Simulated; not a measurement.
# N4H8NiBr2, r2SCAN: a self-consistent calculation at fixed positions

Program: an electronic-structure code (development build), plane waves with its own PAW datasets. The cell is a known structure type with other elements put in, at an estimated volume. It was generated, and needn't be a real material.

## Input

Lengths are in Å, energies in eV and positions fractional. Keys for the starting density, mixing and convergence are left out.

```yaml
crystal:
  lattice:
    - [4.59098761, 4.04997904, 0.0]
    - [4.59098761, -4.04997904, 0.0]
    - [1.15932522, 0.0, -4.18039738]
  atoms:
    - { symbol: "N", position: [0.2477, 0.8489, 0.6113] }
    - { symbol: "N", position: [0.1511, 0.7523, 0.3887] }
    - { symbol: "N", position: [0.7523, 0.1511, 0.3887] }
    - { symbol: "N", position: [0.8489, 0.2477, 0.6113] }
    - { symbol: H, position: [0.33, 0.988, 0.48] }
    - { symbol: H, position: [0.012, 0.67, 0.52] }
    - { symbol: H, position: [0.67, 0.012, 0.52] }
    - { symbol: H, position: [0.988, 0.33, 0.48] }
    - { symbol: Ni, position: [0.0, 0.0, 0.0] }
    - { symbol: Br, position: [0.283, 0.283, 0.0] }
    - { symbol: Br, position: [0.717, 0.717, 0.0] }
    - { symbol: H, position: [0.367, 0.729, 0.703] }
    - { symbol: H, position: [0.271, 0.633, 0.297] }
    - { symbol: H, position: [0.633, 0.271, 0.297] }
    - { symbol: H, position: [0.729, 0.367, 0.703] }
kpoints:
  mp_grid: { grid: [3, 3, 4], shift: [0.5, 0.5, 0.5] }
magnetization:
  spin_polarized: false
scf:
  occupations: { method: fermi_dirac, width: 0.059 }
  lower_state_search: "off"
hamiltonian:
  pseudopotentials: { kind: paw }
  xc: r2scan
basis:
  ecutwfc: 500
```

## Result

- Free energy: -13100.6462 eV per cell, -873.3764 eV per atom (its zero depends on the PAW datasets)
- Energy extrapolated to zero smearing: -13100.5845 eV per cell
- Valence electrons: 60
- k-points at the start of the run: 12
- Spin: not polarised

Electrons near each atom are the smooth valence density's integral over a sphere (radii in Å: N 1.02, H 0.66, Ni 1.38, Br 1.40). The spheres may overlap, only waves up to 11 Å⁻¹ are summed, and the values aren't ionic charges.

| Atom | Electrons |
|---|---|
| N 1 | 5.37 |
| N 2 | 5.37 |
| N 3 | 5.37 |
| N 4 | 5.37 |
| H 5 | 0.90 |
| H 6 | 0.90 |
| H 7 | 0.90 |
| H 8 | 0.90 |
| Ni 9 | 17.15 |
| Br 10 | 6.12 |
| Br 11 | 6.12 |
| H 12 | 0.91 |
| H 13 | 0.91 |
| H 14 | 0.91 |
| H 15 | 0.91 |

Long-wave Fourier components of the smooth valence density, as its integral over the cell times exp(-iG·r), in electrons:

| h k l | d, Å | Re | Im |
|---|---|---|---|
| 0 1 0 | 5.974 | 19.2 | 0.00 |
| 1 0 0 | 5.974 | 19.2 | 0.00 |
| 1 1 0 | 4.424 | 21.6 | 0.00 |
| 0 0 1 | 4.180 | 8.47 | 0.00 |
| 1 -1 0 | 4.050 | 7.69 | 0.00 |
| 0 1 1 | 3.759 | 9.81 | 0.00 |
| 1 0 1 | 3.759 | 9.81 | 0.00 |
| 1 1 1 | 3.549 | 5.33 | 0.00 |
| 0 1 -1 | 3.167 | 8.60 | 0.00 |
| 1 0 -1 | 3.167 | 8.60 | 0.00 |
| 0 2 0 | 2.987 | -1.28 | 0.00 |
| 2 0 0 | 2.987 | -1.28 | 0.00 |
| 1 -1 1 | 2.909 | 28.2 | 0.00 |
| 1 -1 -1 | 2.909 | 28.2 | 0.00 |

This state isn't known to be the ground state.
